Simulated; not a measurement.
# Pd4Sb4S4, a composed functional: a self-consistent calculation at fixed positions

Program: an electronic-structure code (development build), plane waves with its own PAW datasets. The cell is a known structure type with other elements put in, at an estimated volume. It was generated, and needn't be a real material.

## Input

Lengths are in Å, energies in eV and positions fractional. Keys for the starting density, mixing and convergence are left out.

```yaml
crystal:
  lattice:
    - [6.168457, 0.0, 0.0]
    - [0.0, 6.168457, 0.0]
    - [0.0, 0.0, 6.168457]
  atoms:
    - { symbol: Pd, position: [0.99618, 0.99618, 0.99618] }
    - { symbol: Pd, position: [0.50382, 0.00382, 0.49618] }
    - { symbol: Pd, position: [0.49618, 0.50382, 0.00382] }
    - { symbol: Pd, position: [0.00382, 0.49618, 0.50382] }
    - { symbol: Sb, position: [0.62342, 0.62342, 0.62342] }
    - { symbol: Sb, position: [0.87658, 0.37658, 0.12342] }
    - { symbol: Sb, position: [0.12342, 0.87658, 0.37658] }
    - { symbol: Sb, position: [0.37658, 0.12342, 0.87658] }
    - { symbol: S, position: [0.38203, 0.38203, 0.38203] }
    - { symbol: S, position: [0.11797, 0.61797, 0.88203] }
    - { symbol: S, position: [0.88203, 0.11797, 0.61797] }
    - { symbol: S, position: [0.61797, 0.88203, 0.11797] }
kpoints:
  mp_grid: { grid: [3, 3, 3], shift: [0.5, 0.5, 0.5] }
magnetization:
  spin_polarized: false
scf:
  occupations: { method: fermi_dirac }
  lower_state_search: "off"
hamiltonian:
  pseudopotentials: { kind: paw }
  xc: { exchange: r2scan, correlation: pbesol }
basis:
  ecutwfc: 500
```

## Result

- Free energy: -57649.0654 eV per cell, -4804.0888 eV per atom (its zero depends on the PAW datasets)
- Energy extrapolated to zero smearing: -57648.9883 eV per cell
- Valence electrons: 156
- k-points at the start of the run: 4
- Spin: not polarised

Electrons near each atom are the smooth valence density's integral over a sphere (radii in Å: Pd 1.40, Sb 1.40, S 1.32). The spheres may overlap, only waves up to 11 Å⁻¹ are summed, and the values aren't ionic charges.

| Atom | Electrons |
|---|---|
| Pd 1 | 17.50 |
| Pd 2 | 17.50 |
| Pd 3 | 17.50 |
| Pd 4 | 17.50 |
| Sb 5 | 13.12 |
| Sb 6 | 13.12 |
| Sb 7 | 13.12 |
| Sb 8 | 13.12 |
| S 9 | 5.38 |
| S 10 | 5.38 |
| S 11 | 5.38 |
| S 12 | 5.38 |

Long-wave Fourier components of the smooth valence density, as its integral over the cell times exp(-iG·r), in electrons:

| h k l | d, Å | Re | Im |
|---|---|---|---|
| 0 1 1 | 4.362 | 0.00 | -13.1 |
| 0 1 -1 | 4.362 | 0.00 | -13.1 |
| 1 0 1 | 4.362 | 0.00 | -13.1 |
| 1 0 -1 | 4.362 | 0.00 | 13.1 |
| 1 1 0 | 4.362 | 0.00 | -13.1 |
| 1 -1 0 | 4.362 | 0.00 | -13.1 |
| 1 1 1 | 3.561 | 32.5 | -9.62 |
| 1 1 -1 | 3.561 | 32.5 | 9.62 |
| 1 -1 1 | 3.561 | 32.5 | 9.62 |
| 1 -1 -1 | 3.561 | 32.5 | -9.62 |
| 0 0 2 | 3.084 | 49.3 | 0.00 |
| 0 2 0 | 3.084 | 49.3 | 0.00 |
| 2 0 0 | 3.084 | 49.3 | 0.00 |
| 0 1 2 | 2.759 | 0.00 | 18.7 |

This state isn't known to be the ground state.
